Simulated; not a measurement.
# Ba2Ti2O6, r2SCAN: a self-consistent calculation at fixed positions

Program: an electronic-structure code (development build), plane waves with its own PAW datasets. The cell matches entry 1542140 of the Crystallography Open Database, at 1.011 times its volume per atom.

## Input

Lengths are in Å, energies in eV and positions fractional. Keys for the starting density, mixing and convergence are left out.

```yaml
crystal:
  lattice:
    - [8.02225366, 0.0, 0.0]
    - [0.0, 4.01112683, 0.0]
    - [0.0, 0.0, 4.01112683]
  atoms:
    - { symbol: Ba, position: [0.0, 0.0, 0.0] }
    - { symbol: Ba, position: [0.5, 0.0, 0.0] }
    - { symbol: Ti, position: [0.25, 0.5, 0.5] }
    - { symbol: Ti, position: [0.75, 0.5, 0.5] }
    - { symbol: O, position: [0.0, 0.5, 0.5] }
    - { symbol: O, position: [0.5, 0.5, 0.5] }
    - { symbol: O, position: [0.25, 0.0, 0.5] }
    - { symbol: O, position: [0.75, 0.0, 0.5] }
    - { symbol: O, position: [0.25, 0.5, 0.0] }
    - { symbol: O, position: [0.75, 0.5, 0.0] }
kpoints:
  mp_grid: { grid: [3, 5, 5], shift: [0.0, 0.0, 0.0] }
magnetization:
  spin_polarized: true
scf:
  occupations: { method: gaussian, width: 0.1624 }
hamiltonian:
  pseudopotentials: { kind: paw }
  xc: r2scan
basis:
  ecutwfc: 500
```

## Result

- Free energy: -20367.5717 eV per cell, -2036.7572 eV per atom (its zero depends on the PAW datasets)
- Energy extrapolated to zero smearing: -20367.5717 eV per cell
- Valence electrons: 80
- k-points at the start of the run: 12
- Spin: collinear, with every site's spin moment under 0.01 μB

Electrons near each atom are the smooth valence density's integral over a sphere (radii in Å: Ba 1.40, Ti 1.40, O 0.95). The spheres may overlap, only waves up to 11 Å⁻¹ are summed, and the values aren't ionic charges.

| Atom | Electrons |
|---|---|
| Ba 1 | 7.44 |
| Ba 2 | 7.44 |
| Ti 3 | 11.58 |
| Ti 4 | 11.58 |
| O 5 | 5.74 |
| O 6 | 5.74 |
| O 7 | 5.74 |
| O 8 | 5.74 |
| O 9 | 5.74 |
| O 10 | 5.74 |

Long-wave Fourier components of the smooth valence density, as its integral over the cell times exp(-iG·r), in electrons:

| h k l | d, Å | Re | Im |
|---|---|---|---|
| 0 0 1 | 4.011 | -17.0 | 0.00 |
| 0 1 0 | 4.011 | -17.0 | 0.00 |
| 2 0 0 | 4.011 | -17.0 | 0.00 |
| 0 1 1 | 2.836 | 11.0 | 0.00 |
| 0 1 -1 | 2.836 | 11.0 | 0.00 |
| 2 0 1 | 2.836 | 11.0 | 0.00 |
| 2 0 -1 | 2.836 | 11.0 | 0.00 |
| 2 1 0 | 2.836 | 11.0 | 0.00 |
| 2 -1 0 | 2.836 | 11.0 | 0.00 |
| 2 1 1 | 2.316 | 14.3 | 0.00 |
| 2 1 -1 | 2.316 | 14.3 | 0.00 |
| 2 -1 1 | 2.316 | 14.3 | 0.00 |
| 2 -1 -1 | 2.316 | 14.3 | 0.00 |
| 0 0 2 | 2.006 | 29.8 | 0.00 |

This state isn't known to be the ground state.
